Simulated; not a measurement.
# BiO2H2, PBE: a self-consistent calculation at fixed positions

Program: an electronic-structure code (development build), plane waves with its own PAW datasets. The cell is a known structure type with other elements put in, then strained and with its atoms displaced. It was generated, and needn't be a real material.

## Input

Lengths are in Å, energies in eV and positions fractional. Keys for the starting density, mixing and convergence are left out.

```yaml
crystal:
  lattice:
    - [1.890515, 3.24985, 0.03499]
    - [-1.840786, 3.221139, 0.073329]
    - [-0.052849, 0.086207, 5.196734]
  atoms:
    - { symbol: Bi, position: [0.002481, 0.006044, 0.002755] }
    - { symbol: O, position: [0.305774, 0.359243, 0.228951] }
    - { symbol: O, position: [0.675877, 0.668715, 0.761995] }
    - { symbol: H, position: [0.336431, 0.334014, 0.453673] }
    - { symbol: H, position: [0.67801, 0.646605, 0.568848] }
kpoints:
  mp_grid: { grid: [6, 6, 4], shift: [0.5, 0.0, 0.0] }
magnetization:
  spin_polarized: false
scf:
  occupations: { method: fermi_dirac }
  lower_state_search: "off"
hamiltonian:
  pseudopotentials: { kind: paw }
  xc: pbe
basis:
  ecutwfc: 420
```

## Result

- Free energy: -13561.2260 eV per cell, -2712.2452 eV per atom (its zero depends on the PAW datasets)
- Energy extrapolated to zero smearing: -13561.2026 eV per cell
- Valence electrons: 29
- k-points at the start of the run: 72
- Spin: not polarised

Electrons near each atom are the smooth valence density's integral over a sphere (radii in Å: Bi 1.40, O 0.95, H 0.66). The spheres may overlap, only waves up to 11 Å⁻¹ are summed, and the values aren't ionic charges.

| Atom | Electrons |
|---|---|
| Bi 1 | 12.63 |
| O 2 | 5.63 |
| O 3 | 5.75 |
| H 4 | 0.66 |
| H 5 | 0.94 |

Long-wave Fourier components of the smooth valence density, as its integral over the cell times exp(-iG·r), in electrons:

| h k l | d, Å | Re | Im |
|---|---|---|---|
| 0 0 1 | 5.194 | 11.3 | -0.04 |
| 1 0 0 | 3.254 | 4.29 | -0.30 |
| 1 1 0 | 3.234 | 2.96 | -0.32 |
| 0 1 0 | 3.209 | 2.60 | 0.11 |
| 1 1 1 | 2.788 | 14.7 | -0.58 |
| 0 1 1 | 2.773 | -0.05 | 0.02 |
| 1 0 -1 | 2.759 | 15.2 | 0.26 |
| 1 0 1 | 2.756 | -0.73 | -0.94 |
| 1 1 -1 | 2.705 | -0.33 | 0.20 |
| 0 1 -1 | 2.689 | 14.0 | -0.78 |
| 0 0 2 | 2.597 | -0.73 | -0.78 |
| 1 1 2 | 2.059 | 8.46 | -0.20 |
| 0 1 2 | 2.054 | 7.17 | -0.44 |
| 1 0 -2 | 2.031 | 7.53 | 0.01 |

This state isn't known to be the ground state.
